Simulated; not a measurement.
# Ba2LiPO6, r2SCAN: a self-consistent calculation at fixed positions

Program: an electronic-structure code (development build), plane waves with its own PAW datasets. The cell is a known structure type with other elements put in, at an estimated volume. It was generated, and needn't be a real material.

## Input

Lengths are in Å, energies in eV and positions fractional. Keys for the starting density, mixing and convergence are left out.

```yaml
crystal:
  lattice:
    - [0.0, 3.967311, 3.967311]
    - [3.967311, 0.0, 3.967311]
    - [3.967311, 3.967311, 0.0]
  atoms:
    - { symbol: Ba, position: [0.25, 0.25, 0.25] }
    - { symbol: Ba, position: [0.75, 0.75, 0.75] }
    - { symbol: Li, position: [0.0, 0.0, 0.0] }
    - { symbol: P, position: [0.5, 0.5, 0.5] }
    - { symbol: O, position: [0.731, 0.269, 0.269] }
    - { symbol: O, position: [0.269, 0.731, 0.269] }
    - { symbol: O, position: [0.269, 0.731, 0.731] }
    - { symbol: O, position: [0.731, 0.269, 0.731] }
    - { symbol: O, position: [0.269, 0.269, 0.731] }
    - { symbol: O, position: [0.731, 0.731, 0.269] }
kpoints:
  mp_grid: { grid: [4, 4, 4], shift: [0.0, 0.0, 0.0] }
magnetization:
  spin_polarized: false
scf:
  occupations: { method: fermi_dirac, width: 0.0852 }
  lower_state_search: "off"
hamiltonian:
  pseudopotentials: { kind: paw }
  xc: r2scan
basis:
  ecutwfc: 500
```

## Result

- Free energy: -16311.1571 eV per cell, -1631.1157 eV per atom (its zero depends on the PAW datasets)
- Energy extrapolated to zero smearing: -16311.0474 eV per cell
- Valence electrons: 64
- k-points at the start of the run: 8
- Spin: not polarised

Electrons near each atom are the smooth valence density's integral over a sphere (radii in Å: Ba 1.40, Li 1.40, P 1.39, O 0.95). The spheres may overlap, only waves up to 11 Å⁻¹ are summed, and the values aren't ionic charges.

| Atom | Electrons |
|---|---|
| Ba 1 | 7.43 |
| Ba 2 | 7.43 |
| Li 3 | 3.12 |
| P 4 | 6.57 |
| O 5 | 5.65 |
| O 6 | 5.65 |
| O 7 | 5.65 |
| O 8 | 5.65 |
| O 9 | 5.65 |
| O 10 | 5.65 |

Long-wave Fourier components of the smooth valence density, as its integral over the cell times exp(-iG·r), in electrons:

| h k l | d, Å | Re | Im |
|---|---|---|---|
| 0 1 0 | 4.581 | -4.43 | 0.00 |
| 1 0 0 | 4.581 | -4.43 | 0.00 |
| 0 0 1 | 4.581 | -4.43 | 0.00 |
| 1 1 1 | 4.581 | -4.43 | 0.00 |
| 1 1 0 | 3.967 | 4.69 | 0.00 |
| 0 1 1 | 3.967 | 4.69 | 0.00 |
| 1 0 1 | 3.967 | 4.69 | 0.00 |
| 0 1 -1 | 2.805 | 0.93 | 0.00 |
| 1 0 -1 | 2.805 | 0.93 | 0.00 |
| 1 2 1 | 2.805 | 0.93 | 0.00 |
| 1 -1 0 | 2.805 | 0.93 | 0.00 |
| 2 1 1 | 2.805 | 0.93 | 0.00 |
| 1 1 2 | 2.805 | 0.93 | 0.00 |
| 1 2 0 | 2.392 | 1.72 | 0.00 |

This state isn't known to be the ground state.
